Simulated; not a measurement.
# H4Cl4O6Mo2, PBE: a self-consistent calculation at fixed positions

Program: an electronic-structure code (development build), plane waves with its own PAW datasets. The cell is strained, with displaced atoms. It was generated, and needn't be a real material.

## Input

Lengths are in Å, energies in eV and positions fractional. Keys for the starting density, mixing and convergence are left out.

```yaml
crystal:
  lattice:
    - [9.277928, -0.019871, -0.016355]
    - [-0.008375, 3.925418, -0.00681]
    - [-0.012249, -0.012103, 6.933823]
  atoms:
    - { symbol: H, position: [0.118893, 0.220499, 0.038769] }
    - { symbol: H, position: [0.381263, 0.781339, 0.545618] }
    - { symbol: H, position: [0.881061, 0.230577, 0.039605] }
    - { symbol: H, position: [0.617274, 0.788563, 0.53941] }
    - { symbol: Cl, position: [0.24664, 0.226738, 0.190112] }
    - { symbol: Cl, position: [0.255004, 0.766935, 0.688537] }
    - { symbol: Cl, position: [0.745507, 0.229316, 0.195533] }
    - { symbol: Cl, position: [0.74622, 0.780416, 0.693727] }
    - { symbol: O, position: [0.998877, 0.752782, 0.215288] }
    - { symbol: O, position: [0.502422, 0.255164, 0.709675] }
    - { symbol: O, position: [0.001014, 0.285698, 0.487096] }
    - { symbol: O, position: [0.498454, 0.711009, 0.991313] }
    - { symbol: O, position: [0.004514, 0.237892, 0.91605] }
    - { symbol: O, position: [0.500432, 0.740023, 0.415498] }
    - { symbol: Mo, position: [0.997186, 0.326637, 0.253022] }
    - { symbol: Mo, position: [0.507451, 0.679332, 0.748228] }
kpoints:
  mp_grid: { grid: [2, 5, 3], shift: [0.5, 0.5, 0.0] }
magnetization:
  spin_polarized: false
scf:
  occupations: { method: fermi_dirac }
  lower_state_search: "off"
hamiltonian:
  pseudopotentials: { kind: paw }
  xc: pbe
basis:
  ecutwfc: 420
```

## Result

- Free energy: -17694.5994 eV per cell, -1105.9125 eV per atom (its zero depends on the PAW datasets)
- Energy extrapolated to zero smearing: -17694.5934 eV per cell
- Valence electrons: 96
- k-points at the start of the run: 15
- Spin: not polarised

Electrons near each atom are the smooth valence density's integral over a sphere (radii in Å: H 0.66, Cl 1.28, O 0.95, Mo 1.40). The spheres may overlap, only waves up to 11 Å⁻¹ are summed, and the values aren't ionic charges.

| Atom | Electrons |
|---|---|
| H 1 | 0.68 |
| H 2 | 0.68 |
| H 3 | 0.63 |
| H 4 | 0.68 |
| Cl 5 | 6.26 |
| Cl 6 | 6.27 |
| Cl 7 | 6.22 |
| Cl 8 | 6.30 |
| O 9 | 5.78 |
| O 10 | 5.79 |
| O 11 | 5.77 |
| O 12 | 5.67 |
| O 13 | 5.49 |
| O 14 | 5.49 |
| Mo 15 | 14.28 |
| Mo 16 | 14.17 |

Long-wave Fourier components of the smooth valence density, as its integral over the cell times exp(-iG·r), in electrons:

| h k l | d, Å | Re | Im |
|---|---|---|---|
| 1 0 0 | 9.278 | -0.42 | 0.67 |
| 0 0 1 | 6.934 | -0.62 | -0.24 |
| 1 0 -1 | 5.564 | 3.86 | 28.7 |
| 1 0 1 | 5.545 | 3.38 | -29.1 |
| 2 0 0 | 4.639 | 32.2 | -1.42 |
| 0 1 0 | 3.925 | -7.67 | 0.13 |
| 2 0 -1 | 3.862 | -1.39 | -0.03 |
| 2 0 1 | 3.849 | 0.68 | -0.33 |
| 1 -1 0 | 3.621 | 0.89 | 27.5 |
| 1 1 0 | 3.610 | 0.37 | -27.4 |
| 0 0 2 | 3.467 | -21.5 | -6.63 |
| 0 1 -1 | 3.421 | 17.8 | -5.25 |
| 0 1 1 | 3.411 | -16.7 | -4.24 |
| 1 0 -2 | 3.251 | 0.27 | -2.28 |

This state isn't known to be the ground state.
